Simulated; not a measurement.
# HgAs2O6, PBE with spin-orbit coupling: a self-consistent calculation at fixed positions

Program: an electronic-structure code (development build), plane waves with its own PAW datasets. The cell matches entry 8101392 of the Crystallography Open Database, at 1.035 times its volume per atom.

## Input

Lengths are in Å, energies in eV and positions fractional. Keys for the starting density, mixing and convergence are left out.

```yaml
crystal:
  lattice:
    - [4.906268, 0.0, 0.0]
    - [-2.453134, 4.248957, 0.0]
    - [0.0, 0.0, 5.04293]
  atoms:
    - { symbol: Hg, position: [0.0, 0.0, 0.0] }
    - { symbol: As, position: [0.3333, 0.6667, 0.5] }
    - { symbol: As, position: [0.6667, 0.3333, 0.5] }
    - { symbol: O, position: [0.38, 0.0, 0.2955] }
    - { symbol: O, position: [0.0, 0.38, 0.2955] }
    - { symbol: O, position: [0.62, 0.62, 0.2955] }
    - { symbol: O, position: [0.0, 0.62, 0.7045] }
    - { symbol: O, position: [0.62, 0.0, 0.7045] }
    - { symbol: O, position: [0.38, 0.38, 0.7045] }
kpoints:
  mp_grid: { grid: [4, 4, 4], shift: [0.0, 0.0, 0.5] }
magnetization:
  noncollinear: true
  spin_orbit: true
scf:
  occupations: { method: fermi_dirac }
hamiltonian:
  pseudopotentials: { kind: paw_fr }
  xc: pbe
basis:
  ecutwfc: 420
```

## Result

- Free energy: -26965.1189 eV per cell, -2996.1243 eV per atom (its zero depends on the PAW datasets)
- Energy extrapolated to zero smearing: -26965.1186 eV per cell
- Valence electrons: 86
- k-points at the start of the run: 20
- Spin: spinor wavefunctions, with every site's spin moment under 0.01 μB

Electrons near each atom are the smooth valence density's integral over a sphere (radii in Å: Hg 1.40, As 1.40, O 0.95). The spheres may overlap, only waves up to 11 Å⁻¹ are summed, and the values aren't ionic charges.

| Atom | Electrons |
|---|---|
| Hg 1 | 18.34 |
| As 2 | 16.06 |
| As 3 | 16.06 |
| O 4 | 5.76 |
| O 5 | 5.76 |
| O 6 | 5.76 |
| O 7 | 5.76 |
| O 8 | 5.76 |
| O 9 | 5.76 |

Long-wave Fourier components of the smooth valence density, as its integral over the cell times exp(-iG·r), in electrons:

| h k l | d, Å | Re | Im |
|---|---|---|---|
| 0 0 1 | 5.043 | -17.5 | 0.00 |
| 1 0 0 | 4.249 | -0.98 | 0.00 |
| 0 1 0 | 4.249 | -0.98 | 0.00 |
| 1 -1 0 | 4.249 | -0.99 | 0.00 |
| 1 0 1 | 3.249 | 24.6 | 0.00 |
| 1 0 -1 | 3.249 | 24.6 | 0.00 |
| 0 1 1 | 3.249 | 24.6 | 0.00 |
| 0 1 -1 | 3.249 | 24.6 | 0.00 |
| 1 -1 1 | 3.249 | 24.6 | 0.00 |
| 1 -1 -1 | 3.249 | 24.6 | 0.00 |
| 0 0 2 | 2.522 | 8.50 | 0.00 |
| 1 1 0 | 2.453 | 16.7 | 0.00 |
| 2 -1 0 | 2.453 | 16.7 | 0.00 |
| 1 -2 0 | 2.453 | 16.7 | 0.00 |

This state isn't known to be the ground state.
